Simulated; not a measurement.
# Cs2F6HK, r2SCAN: a self-consistent calculation at fixed positions

Program: an electronic-structure code (development build), plane waves with its own PAW datasets. The cell is a known structure type with other elements put in, then strained and with its atoms displaced. It was generated, and needn't be a real material.

## Input

Lengths are in Å, energies in eV and positions fractional. Keys for the starting density, mixing and convergence are left out.

```yaml
crystal:
  lattice:
    - [-0.002523, 4.552779, 4.528088]
    - [4.480621, -0.005878, 4.531443]
    - [4.450602, 4.526115, 0.024141]
  atoms:
    - { symbol: Cs, position: [0.248155, 0.245069, 0.254227] }
    - { symbol: Cs, position: [0.754896, 0.749934, 0.747576] }
    - { symbol: F, position: [0.776893, 0.217676, 0.218692] }
    - { symbol: F, position: [0.219351, 0.779422, 0.216523] }
    - { symbol: F, position: [0.224703, 0.769013, 0.785154] }
    - { symbol: F, position: [0.769569, 0.224077, 0.78646] }
    - { symbol: F, position: [0.214549, 0.220496, 0.783151] }
    - { symbol: F, position: [0.771376, 0.779789, 0.221357] }
    - { symbol: H, position: [0.997354, 0.005317, 0.996483] }
    - { symbol: K, position: [0.496444, 0.502622, 0.503461] }
kpoints:
  mp_grid: { grid: [4, 4, 4], shift: [0.0, 0.5, 0.5] }
magnetization:
  spin_polarized: false
scf:
  occupations: { method: fermi_dirac }
  lower_state_search: "off"
hamiltonian:
  pseudopotentials: { kind: paw }
  xc: r2scan
basis:
  ecutwfc: 500
```

## Result

- Free energy: -17787.9818 eV per cell, -1778.7982 eV per atom (its zero depends on the PAW datasets)
- Energy extrapolated to zero smearing: -17787.7017 eV per cell
- Valence electrons: 70
- k-points at the start of the run: 32
- Spin: not polarised

Electrons near each atom are the smooth valence density's integral over a sphere (radii in Å: Cs 1.40, F 0.96, H 0.66, K 1.40). The spheres may overlap, only waves up to 11 Å⁻¹ are summed, and the values aren't ionic charges.

| Atom | Electrons |
|---|---|
| Cs 1 | 6.68 |
| Cs 2 | 6.68 |
| F 3 | 6.55 |
| F 4 | 6.55 |
| F 5 | 6.56 |
| F 6 | 6.56 |
| F 7 | 6.56 |
| F 8 | 6.56 |
| H 9 | 0.22 |
| K 10 | 7.92 |

Long-wave Fourier components of the smooth valence density, as its integral over the cell times exp(-iG·r), in electrons:

| h k l | d, Å | Re | Im |
|---|---|---|---|
| 0 1 0 | 5.221 | 0.54 | 0.16 |
| 1 0 0 | 5.216 | 0.34 | 0.01 |
| 1 1 1 | 5.212 | 0.94 | 0.30 |
| 0 0 1 | 5.175 | 1.43 | 0.08 |
| 1 0 1 | 4.542 | 10.2 | 0.05 |
| 1 1 0 | 4.518 | 10.2 | 0.22 |
| 0 1 1 | 4.467 | 10.2 | -1.17 |
| 2 1 1 | 3.211 | 2.63 | -1.10 |
| 1 -1 0 | 3.196 | 2.36 | 0.58 |
| 0 1 -1 | 3.196 | 2.76 | 0.64 |
| 1 2 1 | 3.186 | 2.58 | -1.04 |
| 1 1 2 | 3.173 | 2.98 | -0.23 |
| 1 0 -1 | 3.167 | 2.54 | 0.01 |
| 2 0 1 | 2.741 | -6.86 | -0.32 |

This state isn't known to be the ground state.
